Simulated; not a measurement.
# Li2PdO2, r2SCAN +U: a self-consistent calculation at fixed positions

Program: an electronic-structure code (development build), plane waves with its own PAW datasets. The cell is a crystal's, with a point defect. It was generated, and needn't be a real material.

## Input

Lengths are in Å, energies in eV and positions fractional. Keys for the starting density, mixing and convergence are left out.

```yaml
crystal:
  lattice:
    - [0.001701, 2.912684, 0.006399]
    - [3.698385, 0.002174, -0.013133]
    - [1.866893, 1.44694, -4.741856]
  atoms:
    - { symbol: Li, position: [0.355222, 0.764802, 0.411325] }
    - { symbol: Li, position: [0.725384, 0.173202, 0.568118] }
    - { symbol: Pd, position: [0.005235, 0.517863, 0.966532] }
    - { symbol: O, position: [0.260488, 0.357865, 0.2854] }
    - { symbol: O, position: [0.645454, 0.648585, 0.71048] }
kpoints:
  mp_grid: { grid: [6, 5, 4], shift: [0.0, 0.5, 0.5] }
magnetization:
  spin_polarized: true
scf:
  occupations: { method: gaussian, width: 0.2385 }
hamiltonian:
  pseudopotentials: { kind: paw }
  xc: r2scan
  hubbard:
    projectors: all-electron-ortho-atomic
    sites: [{ species: Pd, l: d, u_eff: 2.4 }, { species: O, l: p, u_eff: 0.0 }]
    v: [{ species: [Pd, O], l: [d, p], v: 0.66, r_cut: 2.237 }]
basis:
  ecutwfc: 500
```

## Result

- Free energy: -8533.9193 eV per cell, -1706.7839 eV per atom (its zero depends on the PAW datasets)
- Energy extrapolated to zero smearing: -8533.9193 eV per cell
- Valence electrons: 36
- k-points at the start of the run: 60
- Spin: collinear, with every site's spin moment under 0.01 μB

Electrons near each atom are the smooth valence density's integral over a sphere (radii in Å: Li 1.40, Pd 1.40, O 0.95). The spheres may overlap, only waves up to 11 Å⁻¹ are summed, and the values aren't ionic charges.

| Atom | Electrons |
|---|---|
| Li 1 | 3.63 |
| Li 2 | 4.14 |
| Pd 3 | 17.96 |
| O 4 | 5.76 |
| O 5 | 5.86 |

Long-wave Fourier components of the smooth valence density, as the integral over the cell of the density times exp(-iG·r), in electrons:

| h k l | d, Å | Re | Im |
|---|---|---|---|
| 0 0 1 | 4.738 | 7.87 | 2.76 |
| 0 1 1 | 3.454 | -17.9 | -0.94 |
| 0 1 0 | 3.437 | -17.4 | 1.73 |
| 1 0 0 | 2.788 | 6.74 | -0.90 |
| 1 0 1 | 2.781 | 3.70 | -0.19 |
| 0 1 2 | 2.410 | -4.07 | -3.53 |
| 0 1 -1 | 2.394 | -4.24 | 2.43 |
| 0 0 2 | 2.369 | 3.80 | 3.96 |
| 1 1 1 | 2.290 | -5.54 | 1.34 |
| 1 -1 0 | 2.287 | -5.27 | 2.85 |
| 1 0 -1 | 2.146 | 16.9 | -0.94 |
| 1 0 2 | 2.137 | 14.2 | 4.57 |
| 1 -1 -1 | 2.066 | -8.63 | -1.23 |
| 1 1 2 | 2.062 | -4.14 | -1.78 |

This state isn't known to be the ground state.
